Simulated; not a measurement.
# Ga2H2La, revPBE with spin-orbit coupling: a self-consistent calculation at fixed positions

Program: an electronic-structure code (development build), plane waves with its own PAW datasets. The cell is a known structure type with other elements put in, at an estimated volume, with no exact symmetry. It was generated, and needn't be a real material.

## Input

Lengths are in Å, energies in eV and positions fractional. Keys for the starting density, mixing and convergence are left out.

```yaml
crystal:
  lattice:
    - [2.19980247, 3.90032159, 0.03923664]
    - [-2.22652793, 3.9157512, -0.06065732]
    - [0.10684741, -0.01322769, 4.83601695]
  atoms:
    - { symbol: Ga, position: [0.3083, 0.346682, 0.453579] }
    - { symbol: Ga, position: [0.66444, 0.662379, 0.527584] }
    - { symbol: H, position: [0.363098, 0.327516, 0.089052] }
    - { symbol: H, position: [0.674281, 0.67281, 0.905935] }
    - { symbol: La, position: [0.019099, 0.999528, 0.002576] }
kpoints:
  mp_grid: { grid: [5, 5, 4], shift: [0.0, 0.5, 0.5] }
magnetization:
  noncollinear: true
  spin_orbit: true
scf:
  occupations: { method: fermi_dirac }
hamiltonian:
  pseudopotentials: { kind: paw_fr }
  xc: revpbe
basis:
  ecutwfc: 420
```

## Result

- Free energy: -13870.3036 eV per cell, -2774.0607 eV per atom (its zero depends on the PAW datasets)
- Energy extrapolated to zero smearing: -13870.2775 eV per cell
- Valence electrons: 39
- k-points at the start of the run: 50
- Spin: spinor wavefunctions, with every site's spin moment under 0.01 μB

Electrons near each atom are the smooth valence density's integral over a sphere (radii in Å: Ga 1.40, H 0.66, La 1.40). The spheres may overlap, only waves up to 11 Å⁻¹ are summed, and the values aren't ionic charges.

| Atom | Electrons |
|---|---|
| Ga 1 | 12.12 |
| Ga 2 | 12.09 |
| H 3 | 0.66 |
| H 4 | 0.64 |
| La 5 | 8.14 |

Long-wave Fourier components of the smooth valence density, as its integral over the cell times exp(-iG·r), in electrons:

| h k l | d, Å | Re | Im |
|---|---|---|---|
| 0 0 1 | 4.832 | -13.0 | -1.38 |
| 1 1 0 | 3.908 | -5.64 | -1.20 |
| 0 1 0 | 3.861 | -6.32 | 0.34 |
| 1 0 0 | 3.838 | -4.24 | -1.34 |
| 0 1 -1 | 3.079 | 17.5 | -1.09 |
| 1 0 1 | 3.060 | 6.75 | 0.14 |
| 1 1 -1 | 3.046 | 8.41 | -0.27 |
| 1 1 1 | 3.031 | 16.7 | 0.93 |
| 0 1 1 | 2.957 | 8.79 | 0.12 |
| 1 0 -1 | 2.954 | 15.1 | -0.07 |
| 0 0 2 | 2.416 | 17.2 | 1.61 |
| 1 2 0 | 2.251 | 18.2 | 0.07 |
| 2 1 0 | 2.238 | 17.8 | 1.40 |
| 1 -1 0 | 2.212 | 17.7 | 1.31 |

This state isn't known to be the ground state.
